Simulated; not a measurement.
# O6Tl6F2C2, LDA: a self-consistent calculation at fixed positions

Program: an electronic-structure code (development build), plane waves with its own PAW datasets. The cell is a slab in vacuum. It was generated, and needn't be a real material.

## Input

Lengths are in Å, energies in eV and positions fractional. Keys for the starting density, mixing and convergence are left out.

```yaml
crystal:
  lattice:
    - [7.63521, 0.0, 0.0]
    - [3.99927, 8.869503, 0.0]
    - [0.0, 0.0, 19.08133185]
  atoms:
    - { symbol: O, position: [0.695834, 0.524977, 0.39682323] }
    - { symbol: O, position: [0.208094, 0.735412, 0.516028] }
    - { symbol: O, position: [0.709743, 0.347657, 0.4702738] }
    - { symbol: O, position: [0.140944, 0.936049, 0.43526837] }
    - { symbol: O, position: [0.939349, 0.419041, 0.44578685] }
    - { symbol: O, position: [0.893979, 0.860821, 0.4599244] }
    - { symbol: Tl, position: [0.086125, 0.196607, 0.53393735] }
    - { symbol: Tl, position: [0.514785, 0.53863, 0.60317677] }
    - { symbol: Tl, position: [0.638713, 0.117631, 0.56988815] }
    - { symbol: Tl, position: [0.973367, 0.627484, 0.56977241] }
    - { symbol: F, position: [0.426246, 0.145928, 0.45213538] }
    - { symbol: F, position: [0.303039, 0.373659, 0.57154498] }
    - { symbol: C, position: [0.764665, 0.43213, 0.43533563] }
    - { symbol: C, position: [0.069015, 0.836982, 0.47146764] }
    - { symbol: Tl, position: [0.357453, 0.434165, 0.43218258] }
    - { symbol: Tl, position: [0.496839, 0.833503, 0.46811157] }
kpoints:
  mp_grid: { grid: [3, 2, 1], shift: [0.0, 0.5, 0.0] }
magnetization:
  spin_polarized: false
scf:
  occupations: { method: fermi_dirac }
hamiltonian:
  pseudopotentials: { kind: paw }
  xc: lda
basis:
  ecutwfc: 420
efield:
  axis: 3
  dipole_correction: true
```

## Result

- Free energy: -72275.7792 eV per cell, -4517.2362 eV per atom (its zero depends on the PAW datasets)
- Energy extrapolated to zero smearing: -72275.7396 eV per cell
- Valence electrons: 136
- k-points at the start of the run: 3
- Spin: not polarised

Electrons near each atom are the smooth valence density's integral over a sphere (radii in Å: O 0.95, Tl 1.40, F 0.96, C 1.06). The spheres may overlap, only waves up to 11 Å⁻¹ are summed, and the values aren't ionic charges.

| Atom | Electrons |
|---|---|
| O 1 | 6.17 |
| O 2 | 5.70 |
| O 3 | 5.93 |
| O 4 | 5.60 |
| O 5 | 5.84 |
| O 6 | 5.82 |
| Tl 7 | 11.09 |
| Tl 8 | 11.07 |
| Tl 9 | 11.07 |
| Tl 10 | 11.10 |
| F 11 | 6.56 |
| F 12 | 6.58 |
| C 13 | 6.88 |
| C 14 | 5.05 |
| Tl 15 | 11.11 |
| Tl 16 | 11.08 |

Long-wave Fourier components of the smooth valence density, as its integral over the cell times exp(-iG·r), in electrons:

| h k l | d, Å | Re | Im |
|---|---|---|---|
| 0 0 1 | 19.081 | -124 | 1.84 |
| 0 0 2 | 9.541 | 91.1 | -1.09 |
| 0 1 0 | 8.870 | -19.6 | -5.33 |
| 0 1 1 | 8.043 | 16.1 | 2.69 |
| 0 1 -1 | 8.043 | 13.8 | 7.17 |
| 1 1 0 | 7.065 | 5.38 | 4.79 |
| 1 0 0 | 6.960 | -8.88 | -4.15 |
| 1 1 1 | 6.625 | -12.1 | -4.60 |
| 1 1 -1 | 6.625 | 4.48 | -3.96 |
| 1 0 1 | 6.539 | 6.58 | 4.33 |
| 1 0 -1 | 6.539 | 5.87 | 5.49 |
| 0 1 2 | 6.496 | -5.58 | -0.27 |
| 0 1 -2 | 6.496 | -0.55 | -6.97 |
| 0 0 3 | 6.360 | -49.4 | -3.06 |

This state isn't known to be the ground state.
